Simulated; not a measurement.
# O6Mg2MoNi, r2SCAN with spin-orbit coupling: a self-consistent calculation at fixed positions

Program: an electronic-structure code (development build), plane waves with its own PAW datasets. The cell is a known structure type with other elements put in, at an estimated volume. It was generated, and needn't be a real material.

## Input

Lengths are in Å, energies in eV and positions fractional. Keys for the starting density, mixing and convergence are left out.

```yaml
crystal:
  lattice:
    - [0.0, 3.546803, 3.546803]
    - [3.546803, 0.0, 3.546803]
    - [3.546803, 3.546803, 0.0]
  atoms:
    - { symbol: O, position: [0.7386, 0.2614, 0.2614] }
    - { symbol: O, position: [0.2614, 0.7386, 0.2614] }
    - { symbol: O, position: [0.2614, 0.7386, 0.7386] }
    - { symbol: O, position: [0.7386, 0.2614, 0.7386] }
    - { symbol: O, position: [0.2614, 0.2614, 0.7386] }
    - { symbol: O, position: [0.7386, 0.7386, 0.2614] }
    - { symbol: Mg, position: [0.25, 0.25, 0.25] }
    - { symbol: Mg, position: [0.75, 0.75, 0.75] }
    - { symbol: Mo, position: [0.5, 0.5, 0.5] }
    - { symbol: Ni, position: [0.0, 0.0, 0.0] }
kpoints:
  mp_grid: { grid: [5, 5, 5], shift: [0.0, 0.0, 0.0] }
magnetization:
  noncollinear: true
  spin_orbit: true
scf:
  occupations: { method: fermi_dirac, width: 0.1019 }
hamiltonian:
  pseudopotentials: { kind: paw_fr }
  xc: r2scan
basis:
  ecutwfc: 500
```

## Result

- Free energy: -18064.3656 eV per cell, -1806.4366 eV per atom (its zero depends on the PAW datasets)
- Energy extrapolated to zero smearing: -18064.3142 eV per cell
- Valence electrons: 88
- k-points at the start of the run: 10
- Spin: spinor wavefunctions, with every site's spin moment under 0.01 μB

Electrons near each atom are the smooth valence density's integral over a sphere (radii in Å: O 0.95, Mg 1.40, Mo 1.40, Ni 1.38). The spheres may overlap, only waves up to 11 Å⁻¹ are summed, and the values aren't ionic charges.

| Atom | Electrons |
|---|---|
| O 1 | 6.06 |
| O 2 | 6.06 |
| O 3 | 6.06 |
| O 4 | 6.06 |
| O 5 | 6.06 |
| O 6 | 6.06 |
| Mg 7 | 8.73 |
| Mg 8 | 8.73 |
| Mo 9 | 17.54 |
| Ni 10 | 19.53 |

Long-wave Fourier components of the smooth valence density, as its integral over the cell times exp(-iG·r), in electrons:

| h k l | d, Å | Re | Im |
|---|---|---|---|
| 0 0 1 | 4.096 | 3.28 | 0.00 |
| 0 1 0 | 4.096 | 3.28 | 0.00 |
| 1 0 0 | 4.096 | 3.28 | 0.00 |
| 1 1 1 | 4.096 | 3.28 | 0.00 |
| 0 1 1 | 3.547 | 18.4 | 0.00 |
| 1 0 1 | 3.547 | 18.4 | 0.00 |
| 1 1 0 | 3.547 | 18.4 | 0.00 |
| 1 2 1 | 2.508 | 23.6 | 0.00 |
| 2 1 1 | 2.508 | 23.6 | 0.00 |
| 0 1 -1 | 2.508 | 23.6 | 0.00 |
| 1 0 -1 | 2.508 | 23.6 | 0.00 |
| 1 1 2 | 2.508 | 23.6 | 0.00 |
| 1 -1 0 | 2.508 | 23.6 | 0.00 |
| 0 2 1 | 2.139 | 6.69 | 0.00 |

A later search on this cell and these settings reached a lower state, so the state above isn't the ground state.
